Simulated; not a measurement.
# Br12Ta4, PBE: a self-consistent calculation at fixed positions

Program: an electronic-structure code (development build), plane waves with its own PAW datasets. The cell is a known structure type with other elements put in, then strained and with its atoms displaced. It was generated, and needn't be a real material.

## Input

Lengths are in Å, energies in eV and positions fractional. Keys for the starting density, mixing and convergence are left out.

```yaml
crystal:
  lattice:
    - [6.387354, 0.023947, 0.019877]
    - [0.041479, 11.137505, 0.053259]
    - [0.018264, 0.028254, 5.896208]
  atoms:
    - { symbol: Br, position: [0.583579, 0.602791, 0.256128] }
    - { symbol: Br, position: [0.398112, 0.396616, 0.748848] }
    - { symbol: Br, position: [0.54323, 0.895031, 0.23966] }
    - { symbol: Br, position: [0.397749, 0.089482, 0.736407] }
    - { symbol: Br, position: [0.551509, 0.24532, 0.246984] }
    - { symbol: Br, position: [0.423412, 0.758427, 0.736373] }
    - { symbol: Br, position: [0.919672, 0.23935, 0.754373] }
    - { symbol: Br, position: [0.081808, 0.739157, 0.245192] }
    - { symbol: Ta, position: [0.259883, 0.244736, 0.007432] }
    - { symbol: Ta, position: [0.739804, 0.761128, 0.492208] }
    - { symbol: Ta, position: [0.240096, 0.257753, 0.496579] }
    - { symbol: Ta, position: [0.743405, 0.739689, 0.995337] }
    - { symbol: Br, position: [0.106356, 0.400015, 0.261361] }
    - { symbol: Br, position: [0.900864, 0.60789, 0.752746] }
    - { symbol: Br, position: [0.106157, 0.096342, 0.266209] }
    - { symbol: Br, position: [0.898074, 0.901969, 0.727368] }
kpoints:
  mp_grid: { grid: [3, 2, 3], shift: [0.0, 0.0, 0.5] }
magnetization:
  spin_polarized: false
scf:
  occupations: { method: fermi_dirac }
  lower_state_search: "off"
hamiltonian:
  pseudopotentials: { kind: paw }
  xc: pbe
basis:
  ecutwfc: 420
```

## Result

- Free energy: -73133.3352 eV per cell, -4570.8334 eV per atom (its zero depends on the PAW datasets)
- Energy extrapolated to zero smearing: -73132.9918 eV per cell
- Valence electrons: 136
- k-points at the start of the run: 10
- Spin: not polarised

Electrons near each atom are the smooth valence density's integral over a sphere (radii in Å: Br 1.40, Ta 1.40). The spheres may overlap, only waves up to 11 Å⁻¹ are summed, and the values aren't ionic charges.

| Atom | Electrons |
|---|---|
| Br 1 | 6.35 |
| Br 2 | 6.37 |
| Br 3 | 6.27 |
| Br 4 | 6.25 |
| Br 5 | 6.37 |
| Br 6 | 6.26 |
| Br 7 | 6.20 |
| Br 8 | 6.18 |
| Ta 9 | 11.66 |
| Ta 10 | 11.64 |
| Ta 11 | 11.81 |
| Ta 12 | 11.61 |
| Br 13 | 6.44 |
| Br 14 | 6.42 |
| Br 15 | 6.34 |
| Br 16 | 6.32 |

Long-wave Fourier components of the smooth valence density, as its integral over the cell times exp(-iG·r), in electrons:

| h k l | d, Å | Re | Im |
|---|---|---|---|
| 0 1 0 | 11.137 | 1.05 | 0.80 |
| 1 0 0 | 6.387 | -3.07 | -3.67 |
| 0 0 1 | 5.896 | -2.06 | -1.00 |
| 0 2 0 | 5.568 | -49.5 | -0.52 |
| 1 1 0 | 5.559 | -46.6 | -2.07 |
| 1 -1 0 | 5.523 | 44.6 | 0.95 |
| 0 1 1 | 5.231 | -1.71 | 1.13 |
| 0 1 -1 | 5.190 | -0.84 | -1.15 |
| 1 0 1 | 4.346 | -4.71 | 2.16 |
| 1 0 -1 | 4.319 | 2.10 | -0.91 |
| 1 2 0 | 4.213 | 2.66 | -2.47 |
| 1 -2 0 | 4.182 | -0.72 | 1.43 |
| 0 2 1 | 4.068 | -1.16 | -2.57 |
| 1 1 1 | 4.065 | -1.93 | 0.80 |

This state isn't known to be the ground state.
